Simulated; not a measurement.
# Ir2LiO6Ag3, r2SCAN: a self-consistent calculation at fixed positions

Program: an electronic-structure code (development build), plane waves with its own PAW datasets. The cell matches entry 7700108 of the Crystallography Open Database, at 1.007 times its volume per atom.

## Input

Lengths are in Å, energies in eV and positions fractional. Keys for the starting density, mixing and convergence are left out.

```yaml
crystal:
  lattice:
    - [2.649257, 4.585274, 0.0]
    - [2.649257, -4.585274, 0.0]
    - [1.803582, 0.0, -6.263016]
  atoms:
    - { symbol: Ir, position: [0.3339, 0.6661, 0.0] }
    - { symbol: Ir, position: [0.6661, 0.3339, 0.0] }
    - { symbol: Li, position: [0.0, 0.0, 0.0] }
    - { symbol: O, position: [0.405, 0.405, 0.81] }
    - { symbol: O, position: [0.595, 0.595, 0.19] }
    - { symbol: O, position: [0.727, 0.063, 0.834] }
    - { symbol: O, position: [0.937, 0.273, 0.166] }
    - { symbol: O, position: [0.273, 0.937, 0.166] }
    - { symbol: O, position: [0.063, 0.727, 0.834] }
    - { symbol: Ag, position: [0.832, 0.168, 0.5] }
    - { symbol: Ag, position: [0.168, 0.832, 0.5] }
    - { symbol: Ag, position: [0.5, 0.5, 0.5] }
kpoints:
  mp_grid: { grid: [4, 4, 3], shift: [0.5, 0.5, 0.0] }
magnetization:
  spin_polarized: false
scf:
  occupations: { method: fermi_dirac }
  lower_state_search: "off"
hamiltonian:
  pseudopotentials: { kind: paw }
  xc: r2scan
basis:
  ecutwfc: 500
```

## Result

- Free energy: -50319.0818 eV per cell, -4193.2568 eV per atom (its zero depends on the PAW datasets)
- Energy extrapolated to zero smearing: -50318.9451 eV per cell
- Valence electrons: 130
- k-points at the start of the run: 16
- Spin: not polarised

Electrons near each atom are the smooth valence density's integral over a sphere (radii in Å: Ir 1.40, Li 1.40, O 0.95, Ag 1.40). The spheres may overlap, only waves up to 11 Å⁻¹ are summed, and the values aren't ionic charges.

| Atom | Electrons |
|---|---|
| Ir 1 | 16.12 |
| Ir 2 | 16.12 |
| Li 3 | 3.48 |
| O 4 | 5.70 |
| O 5 | 5.70 |
| O 6 | 5.69 |
| O 7 | 5.69 |
| O 8 | 5.69 |
| O 9 | 5.69 |
| Ag 10 | 18.10 |
| Ag 11 | 18.10 |
| Ag 12 | 18.39 |

Long-wave Fourier components of the smooth valence density, as its integral over the cell times exp(-iG·r), in electrons:

| h k l | d, Å | Re | Im |
|---|---|---|---|
| 0 0 1 | 6.263 | -3.69 | 0.00 |
| 1 -1 0 | 4.585 | -11.3 | 0.00 |
| 0 1 0 | 4.452 | -11.4 | 0.00 |
| 1 0 0 | 4.452 | -11.4 | 0.00 |
| 0 1 1 | 4.131 | -9.11 | 0.00 |
| 1 0 1 | 4.131 | -9.11 | 0.00 |
| 1 -1 1 | 3.700 | -10.3 | 0.00 |
| 1 -1 -1 | 3.700 | -10.3 | 0.00 |
| 0 1 -1 | 3.274 | -7.65 | 0.00 |
| 1 0 -1 | 3.274 | -7.65 | 0.00 |
| 0 0 2 | 3.131 | 45.7 | 0.00 |
| 0 1 2 | 2.914 | -7.19 | 0.00 |
| 1 0 2 | 2.914 | -7.19 | 0.00 |
| 1 1 1 | 2.625 | -32.4 | 0.00 |

This state isn't known to be the ground state.
